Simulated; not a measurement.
# Mo4Ge8, PBEsol: a self-consistent calculation at fixed positions

Program: an electronic-structure code (development build), plane waves with its own PAW datasets. The cell is a crystal's, with a point defect. It was generated, and needn't be a real material.

## Input

Lengths are in Å, energies in eV and positions fractional. Keys for the starting density, mixing and convergence are left out.

```yaml
crystal:
  lattice:
    - [6.265324, 0.026669, 0.056047]
    - [0.01451, 3.398101, -0.006011]
    - [0.075832, -0.014947, 8.47731]
  atoms:
    - { symbol: Mo, position: [0.876459, 0.264734, 0.033228] }
    - { symbol: Ge, position: [0.641656, 0.729882, 0.542991] }
    - { symbol: Ge, position: [0.36242, 0.237179, 0.461096] }
    - { symbol: Ge, position: [0.132543, 0.745072, 0.971478] }
    - { symbol: Mo, position: [0.252001, 0.235728, 0.178174] }
    - { symbol: Mo, position: [0.249272, 0.715804, 0.672805] }
    - { symbol: Mo, position: [0.747189, 0.263217, 0.322674] }
    - { symbol: Ge, position: [0.743503, 0.752613, 0.832369] }
    - { symbol: Ge, position: [0.937042, 0.275921, 0.618015] }
    - { symbol: Ge, position: [0.56136, 0.761674, 0.134573] }
    - { symbol: Ge, position: [0.426814, 0.257335, 0.865124] }
    - { symbol: Ge, position: [0.061329, 0.751394, 0.369076] }
kpoints:
  mp_grid: { grid: [3, 5, 2], shift: [0.5, 0.0, 0.5] }
magnetization:
  spin_polarized: false
scf:
  occupations: { method: fermi_dirac, width: 0.1291 }
  lower_state_search: "off"
hamiltonian:
  pseudopotentials: { kind: paw }
  xc: pbesol
basis:
  ecutwfc: 420
```

## Result

- Free energy: -53615.6042 eV per cell, -4467.9670 eV per atom (its zero depends on the PAW datasets)
- Energy extrapolated to zero smearing: -53615.4286 eV per cell
- Valence electrons: 168
- k-points at the start of the run: 15
- Spin: not polarised

Electrons near each atom are the smooth valence density's integral over a sphere (radii in Å: Mo 1.40, Ge 1.40). The spheres may overlap, only waves up to 11 Å⁻¹ are summed, and the values aren't ionic charges.

| Atom | Electrons |
|---|---|
| Mo 1 | 13.13 |
| Ge 2 | 13.42 |
| Ge 3 | 13.52 |
| Ge 4 | 13.72 |
| Mo 5 | 13.02 |
| Mo 6 | 12.96 |
| Mo 7 | 12.98 |
| Ge 8 | 13.28 |
| Ge 9 | 13.19 |
| Ge 10 | 13.28 |
| Ge 11 | 13.19 |
| Ge 12 | 13.27 |

Long-wave Fourier components of the smooth valence density, as its integral over the cell times exp(-iG·r), in electrons:

| h k l | d, Å | Re | Im |
|---|---|---|---|
| 0 0 1 | 8.476 | -0.69 | -1.06 |
| 1 0 0 | 6.264 | 0.52 | -0.93 |
| 1 0 1 | 5.082 | -0.88 | -1.56 |
| 1 0 -1 | 4.995 | 1.28 | 0.07 |
| 0 0 2 | 4.238 | 13.0 | 0.72 |
| 1 0 2 | 3.540 | 2.74 | -1.03 |
| 1 0 -2 | 3.481 | 4.40 | -1.13 |
| 0 1 0 | 3.398 | -4.60 | 3.21 |
| 0 1 -1 | 3.158 | 12.3 | 7.60 |
| 0 1 1 | 3.150 | -7.75 | -0.30 |
| 2 0 0 | 3.132 | -11.3 | -1.53 |
| 1 1 0 | 2.998 | -7.04 | -0.56 |
| 1 -1 0 | 2.976 | 2.86 | -2.50 |
| 2 0 1 | 2.955 | -11.2 | -5.14 |

This state isn't known to be the ground state.
